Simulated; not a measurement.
# Cu2Se2, r2SCAN: a self-consistent calculation at fixed positions

Program: an electronic-structure code (development build), plane waves with its own PAW datasets. The cell is a known structure type with other elements put in, at an estimated volume. It was generated, and needn't be a real material.

## Input

Lengths are in Å, energies in eV and positions fractional. Keys for the starting density, mixing and convergence are left out.

```yaml
crystal:
  lattice:
    - [5.36238378, 2.68119189, 2.68119189]
    - [2.68119189, 5.36238378, 2.68119189]
    - [2.68119189, 2.68119189, 5.36238378]
  atoms:
    - { symbol: Cu, position: [0.0, 0.0, 0.0], spin: 1.0 }
    - { symbol: Cu, position: [0.5, 0.5, 0.5], spin: -1.0 }
    - { symbol: Se, position: [0.25, 0.25, 0.25] }
    - { symbol: Se, position: [0.75, 0.75, 0.75] }
kpoints:
  mp_grid: { grid: [6, 6, 6], shift: [0.5, 0.5, 0.5] }
magnetization:
  spin_polarized: true
scf:
  occupations: { method: gaussian, width: 0.0132 }
  lower_state_search: "off"
hamiltonian:
  pseudopotentials: { kind: paw }
  xc: r2scan
basis:
  ecutwfc: 500
```

## Result

- Free energy: -24218.7945 eV per cell, -6054.6986 eV per atom (its zero depends on the PAW datasets)
- Energy extrapolated to zero smearing: -24218.7944 eV per cell
- Valence electrons: 70
- k-points at the start of the run: 28
- Spin: collinear, with every site's spin moment under 0.01 μB

Electrons near each atom are the smooth valence density's integral over a sphere (radii in Å: Cu 1.40, Se 1.40). The spheres may overlap, only waves up to 11 Å⁻¹ are summed, and the values aren't ionic charges.

| Atom | Electrons |
|---|---|
| Cu 1 | 18.31 |
| Cu 2 | 18.31 |
| Se 3 | 15.05 |
| Se 4 | 15.05 |

Long-wave Fourier components of the smooth valence density, as the integral over the cell of the density times exp(-iG·r), in electrons:

| h k l | d, Å | Re | Im |
|---|---|---|---|
| 0 1 1 | 3.096 | 7.31 | 0.00 |
| 1 0 1 | 3.096 | 7.31 | 0.00 |
| 1 1 0 | 3.096 | 7.31 | 0.00 |
| 2 2 2 | 3.096 | 7.26 | 0.00 |
| 1 1 2 | 2.681 | 47.6 | 0.00 |
| 2 1 1 | 2.681 | 47.6 | 0.00 |
| 1 2 1 | 2.681 | 47.6 | 0.00 |
| 1 0 -1 | 1.896 | 36.6 | 0.00 |
| 0 1 -1 | 1.896 | 36.6 | 0.00 |
| 1 -1 0 | 1.896 | 36.6 | 0.00 |
| 2 3 3 | 1.896 | 36.6 | 0.00 |
| 3 2 3 | 1.896 | 36.6 | 0.00 |
| 3 3 2 | 1.896 | 36.6 | 0.00 |
| 0 0 2 | 1.617 | 6.60 | 0.00 |

This state isn't known to be the ground state.
